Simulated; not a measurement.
# N8Be4Si4, r2SCAN: a self-consistent calculation at fixed positions

Program: an electronic-structure code (development build), plane waves with its own PAW datasets. The cell is strained, with displaced atoms. It was generated, and needn't be a real material.

## Input

Lengths are in Å, energies in eV and positions fractional. Keys for the starting density, mixing and convergence are left out.

```yaml
crystal:
  lattice:
    - [5.001712, -0.022781, -0.001644]
    - [-0.026305, 5.760941, 0.079198]
    - [-0.001544, 0.064411, 4.739118]
  atoms:
    - { symbol: "N", position: [0.05116, 0.106673, 0.374564] }
    - { symbol: "N", position: [0.887316, 0.910026, 0.869603] }
    - { symbol: "N", position: [0.398173, 0.654562, 0.897293] }
    - { symbol: "N", position: [0.54894, 0.385683, 0.376606] }
    - { symbol: Be, position: [0.132092, 0.621249, 0.996443] }
    - { symbol: Be, position: [0.888777, 0.359967, 0.467304] }
    - { symbol: Be, position: [0.413175, 0.146163, 0.539691] }
    - { symbol: Be, position: [0.595909, 0.879908, 0.950255] }
    - { symbol: "N", position: [0.086768, 0.645408, 0.367913] }
    - { symbol: "N", position: [0.920156, 0.374283, 0.864758] }
    - { symbol: "N", position: [0.410231, 0.107397, 0.866247] }
    - { symbol: "N", position: [0.565951, 0.887678, 0.355439] }
    - { symbol: Si, position: [0.047812, 0.119929, 0.975195] }
    - { symbol: Si, position: [0.916251, 0.886087, 0.521556] }
    - { symbol: Si, position: [0.442618, 0.613972, 0.437116] }
    - { symbol: Si, position: [0.596648, 0.352677, 0.989535] }
kpoints:
  mp_grid: { grid: [4, 3, 4], shift: [0.5, 0.0, 0.0] }
magnetization:
  spin_polarized: false
scf:
  occupations: { method: fermi_dirac, width: 0.0115 }
  lower_state_search: "off"
hamiltonian:
  pseudopotentials: { kind: paw }
  xc: r2scan
basis:
  ecutwfc: 500
```

## Result

- Free energy: -6022.0650 eV per cell, -376.3791 eV per atom (its zero depends on the PAW datasets)
- Energy extrapolated to zero smearing: -6022.0650 eV per cell
- Valence electrons: 64
- k-points at the start of the run: 24
- Spin: not polarised

Electrons near each atom are the smooth valence density's integral over a sphere (radii in Å: N 1.02, Be 1.31, Si 1.40). The spheres may overlap, only waves up to 11 Å⁻¹ are summed, and the values aren't ionic charges.

| Atom | Electrons |
|---|---|
| N 1 | 5.35 |
| N 2 | 5.61 |
| N 3 | 5.18 |
| N 4 | 5.54 |
| Be 5 | 3.71 |
| Be 6 | 2.91 |
| Be 7 | 3.47 |
| Be 8 | 4.33 |
| N 9 | 5.18 |
| N 10 | 5.31 |
| N 11 | 5.32 |
| N 12 | 5.15 |
| Si 13 | 5.96 |
| Si 14 | 5.96 |
| Si 15 | 5.97 |
| Si 16 | 4.80 |

Long-wave Fourier components of the smooth valence density, as the integral over the cell of the density times exp(-iG·r), in electrons:

| h k l | d, Å | Re | Im |
|---|---|---|---|
| 0 1 0 | 5.759 | 2.89 | 0.34 |
| 1 0 0 | 5.002 | -0.49 | 0.30 |
| 0 0 1 | 4.738 | 0.53 | -0.19 |
| 1 -1 0 | 3.793 | 0.92 | 2.69 |
| 1 1 0 | 3.759 | 4.17 | 0.50 |
| 0 1 1 | 3.709 | 2.20 | 0.40 |
| 0 1 -1 | 3.611 | -1.05 | -2.93 |
| 1 0 -1 | 3.440 | 0.51 | -0.91 |
| 1 0 1 | 3.439 | -1.12 | 1.09 |
| 1 -1 -1 | 2.988 | -1.54 | 2.50 |
| 1 1 1 | 2.970 | 0.06 | -3.23 |
| 1 -1 1 | 2.935 | -1.92 | 0.88 |
| 1 1 -1 | 2.920 | -1.55 | 0.15 |
| 0 2 0 | 2.880 | 1.86 | 0.13 |

This state isn't known to be the ground state.
